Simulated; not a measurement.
# Mg2Ti4O10, r2SCAN: a self-consistent calculation at fixed positions

Program: an electronic-structure code (development build), plane waves with its own PAW datasets. The cell is disordered. It was generated, and needn't be a real material.

## Input

Lengths are in Å, energies in eV and positions fractional. Keys for the starting density, mixing and convergence are left out.

```yaml
crystal:
  lattice:
    - [5.728084, -0.079991, -1.106415]
    - [0.702272, 5.809747, 0.358778]
    - [-0.674136, 0.151158, 6.171374]
  atoms:
    - { symbol: Mg, position: [0.563192, 0.109795, 0.915018] }
    - { symbol: Mg, position: [0.927538, 0.261608, 0.383946] }
    - { symbol: Ti, position: [0.320513, 0.893616, 0.205559] }
    - { symbol: Ti, position: [0.974134, 0.895557, 0.733277] }
    - { symbol: Ti, position: [0.226758, 0.454451, 0.999641] }
    - { symbol: Ti, position: [0.380629, 0.437473, 0.512409] }
    - { symbol: O, position: [0.66688, 0.603555, 0.173728] }
    - { symbol: O, position: [0.901535, 0.240784, 0.888408] }
    - { symbol: O, position: [0.836336, 0.898982, 0.220646] }
    - { symbol: O, position: [0.373664, 0.719125, 0.772432] }
    - { symbol: O, position: [0.562554, 0.051569, 0.535089] }
    - { symbol: O, position: [0.849937, 0.632395, 0.453224] }
    - { symbol: O, position: [0.539928, 0.213536, 0.270982] }
    - { symbol: O, position: [0.743138, 0.533747, 0.927303] }
    - { symbol: O, position: [0.608333, 0.749008, 0.562766] }
    - { symbol: O, position: [0.283232, 0.97839, 0.567118] }
kpoints:
  mp_grid: { grid: [3, 3, 3], shift: [0.0, 0.5, 0.0] }
magnetization:
  spin_polarized: false
scf:
  occupations: { method: gaussian, width: 0.0688 }
  lower_state_search: "off"
hamiltonian:
  pseudopotentials: { kind: paw }
  xc: r2scan
basis:
  ecutwfc: 500
```

## Result

- Free energy: -19531.1057 eV per cell, -1220.6941 eV per atom (its zero depends on the PAW datasets)
- Energy extrapolated to zero smearing: -19531.0884 eV per cell
- Valence electrons: 128
- k-points at the start of the run: 14
- Spin: not polarised

Electrons near each atom are the smooth valence density's integral over a sphere (radii in Å: Mg 1.40, Ti 1.40, O 0.95). The spheres may overlap, only waves up to 11 Å⁻¹ are summed, and the values aren't ionic charges.

| Atom | Electrons |
|---|---|
| Mg 1 | 8.95 |
| Mg 2 | 8.88 |
| Ti 3 | 10.42 |
| Ti 4 | 10.48 |
| Ti 5 | 10.50 |
| Ti 6 | 10.48 |
| O 7 | 5.38 |
| O 8 | 5.50 |
| O 9 | 5.43 |
| O 10 | 5.46 |
| O 11 | 5.54 |
| O 12 | 5.41 |
| O 13 | 5.57 |
| O 14 | 5.34 |
| O 15 | 5.48 |
| O 16 | 5.50 |

Long-wave Fourier components of the smooth valence density, as its integral over the cell times exp(-iG·r), in electrons:

| h k l | d, Å | Re | Im |
|---|---|---|---|
| 0 0 1 | 5.901 | -5.09 | -0.71 |
| 0 1 0 | 5.806 | 5.13 | 2.34 |
| 1 0 0 | 5.534 | -12.4 | 3.33 |
| 1 0 -1 | 4.837 | 0.49 | -3.80 |
| 0 1 1 | 4.373 | -9.84 | -0.93 |
| 1 1 0 | 4.268 | 0.62 | 0.93 |
| 0 1 -1 | 3.938 | -0.47 | -6.05 |
| 1 -1 0 | 3.787 | -2.16 | 1.84 |
| 1 1 -1 | 3.751 | 8.07 | -2.06 |
| 1 -1 -1 | 3.682 | -4.50 | -0.53 |
| 1 0 1 | 3.536 | 5.29 | 2.32 |
| 1 1 1 | 3.225 | -5.14 | 9.76 |
| 1 0 -2 | 3.011 | 4.22 | -13.3 |
| 0 0 2 | 2.950 | 7.05 | 6.09 |

This state isn't known to be the ground state.
